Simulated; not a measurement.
# Eu2CrH6, PBE: a self-consistent calculation at fixed positions

Program: an electronic-structure code (development build), plane waves with its own PAW datasets. The cell is a known structure type with other elements put in, at an estimated volume. It was generated, and needn't be a real material.

## Input

Lengths are in Å, energies in eV and positions fractional. Keys for the starting density, mixing and convergence are left out.

```yaml
crystal:
  lattice:
    - [5.44494558, 0.0, 0.0]
    - [-2.72247279, 4.71546399, 0.0]
    - [0.0, 0.0, 4.05474649]
  atoms:
    - { symbol: Eu, position: [0.3333, 0.6667, 0.2641] }
    - { symbol: Eu, position: [0.6667, 0.3333, 0.7359] }
    - { symbol: Cr, position: [0.0, 0.0, 0.0] }
    - { symbol: H, position: [0.8221, 0.1779, 0.243] }
    - { symbol: H, position: [0.8221, 0.6442, 0.243] }
    - { symbol: H, position: [0.3558, 0.1779, 0.243] }
    - { symbol: H, position: [0.1779, 0.8221, 0.757] }
    - { symbol: H, position: [0.6442, 0.8221, 0.757] }
    - { symbol: H, position: [0.1779, 0.3558, 0.757] }
kpoints:
  mp_grid: { grid: [4, 4, 5], shift: [0.0, 0.0, 0.0] }
magnetization:
  spin_polarized: true
scf:
  occupations: { method: fermi_dirac }
hamiltonian:
  pseudopotentials: { kind: paw }
  xc: pbe
basis:
  ecutwfc: 420
```

## Result

- Free energy: -21008.7304 eV per cell, -2334.3034 eV per atom (its zero depends on the PAW datasets)
- Energy extrapolated to zero smearing: -21008.6586 eV per cell
- Valence electrons: 54
- k-points at the start of the run: 27
- Spin: collinear
- Total spin moment of the cell: about 17.9 μB

Electrons near each atom are the smooth valence density's integral over a sphere (radii in Å: Eu 1.40, Cr 1.40, H 0.66). The spheres may overlap, only waves up to 11 Å⁻¹ are summed, and the values aren't ionic charges. The spin moments are the program's own, from other spheres that don't overlap.

| Atom | Electrons | Spin moment, μB |
|---|---|---|
| Eu 1 | 14.80 | 6.61 |
| Eu 2 | 14.80 | 6.61 |
| Cr 3 | 13.15 | 2.85 |
| H 4 | 0.65 | -0.02 |
| H 5 | 0.65 | -0.02 |
| H 6 | 0.65 | -0.02 |
| H 7 | 0.65 | -0.02 |
| H 8 | 0.65 | -0.02 |
| H 9 | 0.65 | -0.02 |

Long-wave Fourier components of the smooth valence density, as its integral over the cell times exp(-iG·r), in electrons:

| h k l | d, Å | Re | Im |
|---|---|---|---|
| 0 1 0 | 4.715 | -0.92 | 0.00 |
| 1 0 0 | 4.715 | -0.92 | 0.00 |
| 1 -1 0 | 4.715 | -0.93 | 0.00 |
| 0 0 1 | 4.055 | 9.12 | 0.00 |
| 0 1 1 | 3.074 | 26.0 | 0.00 |
| 0 1 -1 | 3.074 | -5.20 | 0.00 |
| 1 0 1 | 3.074 | -5.20 | 0.00 |
| 1 0 -1 | 3.074 | 26.0 | 0.00 |
| 1 -1 1 | 3.074 | 26.0 | 0.00 |
| 1 -1 -1 | 3.074 | -5.19 | 0.00 |
| 1 1 0 | 2.723 | 25.3 | 0.00 |
| 1 -2 0 | 2.723 | 25.3 | 0.00 |
| 2 -1 0 | 2.723 | 25.3 | 0.00 |
| 0 2 0 | 2.358 | -1.57 | 0.00 |

This state isn't known to be the ground state.
